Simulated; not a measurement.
# Th2H4, a composed functional: a self-consistent calculation at fixed positions

Program: an electronic-structure code (development build), plane waves with its own PAW datasets. The cell is strained, with displaced atoms. It was generated, and needn't be a real material.

## Input

Lengths are in Å, energies in eV and positions fractional. Keys for the starting density, mixing and convergence are left out.

```yaml
crystal:
  lattice:
    - [0.018683, 4.042325, 4.969444]
    - [2.06288, -2.084334, 2.543828]
    - [2.069772, 2.097122, -2.539023]
  atoms:
    - { symbol: Th, position: [0.005629, 0.035706, 0.035648] }
    - { symbol: Th, position: [0.523556, 0.530519, 0.480779] }
    - { symbol: H, position: [0.389013, 0.869119, 0.108016] }
    - { symbol: H, position: [0.865067, 0.361051, 0.608598] }
    - { symbol: H, position: [0.053503, 0.672006, 0.429274] }
    - { symbol: H, position: [0.621111, 0.13456, 0.878537] }
kpoints:
  mp_grid: { grid: [3, 5, 5], shift: [0.5, 0.5, 0.5] }
magnetization:
  spin_polarized: false
scf:
  occupations: { method: fermi_dirac, width: 0.0839 }
  lower_state_search: "off"
hamiltonian:
  pseudopotentials: { kind: paw }
  xc: { exchange: { slater: 0.47, b88: 0.53 }, correlation: pbesol }
basis:
  ecutwfc: 420
```

## Result

- Free energy: -26182.5771 eV per cell, -4363.7629 eV per atom (its zero depends on the PAW datasets)
- Energy extrapolated to zero smearing: -26182.5471 eV per cell
- Valence electrons: 28
- k-points at the start of the run: 38
- Spin: not polarised

Electrons near each atom are the smooth valence density's integral over a sphere (radii in Å: Th 1.40, H 0.66). The spheres may overlap, only waves up to 11 Å⁻¹ are summed, and the values aren't ionic charges.

| Atom | Electrons |
|---|---|
| Th 1 | 8.53 |
| Th 2 | 8.52 |
| H 3 | 0.65 |
| H 4 | 0.68 |
| H 5 | 0.67 |
| H 6 | 0.67 |

Long-wave Fourier components of the smooth valence density, as its integral over the cell times exp(-iG·r), in electrons:

| h k l | d, Å | Re | Im |
|---|---|---|---|
| 1 0 0 | 6.279 | 0.21 | 1.47 |
| 0 0 1 | 3.485 | -0.23 | -1.49 |
| 0 1 0 | 3.475 | 0.15 | -0.09 |
| 0 1 -1 | 3.226 | 8.48 | -1.31 |
| 1 1 0 | 3.196 | 8.05 | -2.48 |
| 1 0 -1 | 3.188 | 7.38 | -0.51 |
| 2 0 0 | 3.139 | 8.58 | -1.21 |
| 1 1 -1 | 3.133 | 0.64 | 1.41 |
| 1 0 1 | 2.924 | 4.37 | -1.24 |
| 1 -1 0 | 2.905 | 4.50 | 0.41 |
| 1 -1 1 | 2.663 | -0.08 | -0.35 |
| 2 1 -1 | 2.512 | 2.43 | -2.11 |
| 2 1 0 | 2.471 | 0.03 | 0.79 |
| 2 0 -1 | 2.460 | -0.35 | 1.50 |

This state isn't known to be the ground state.
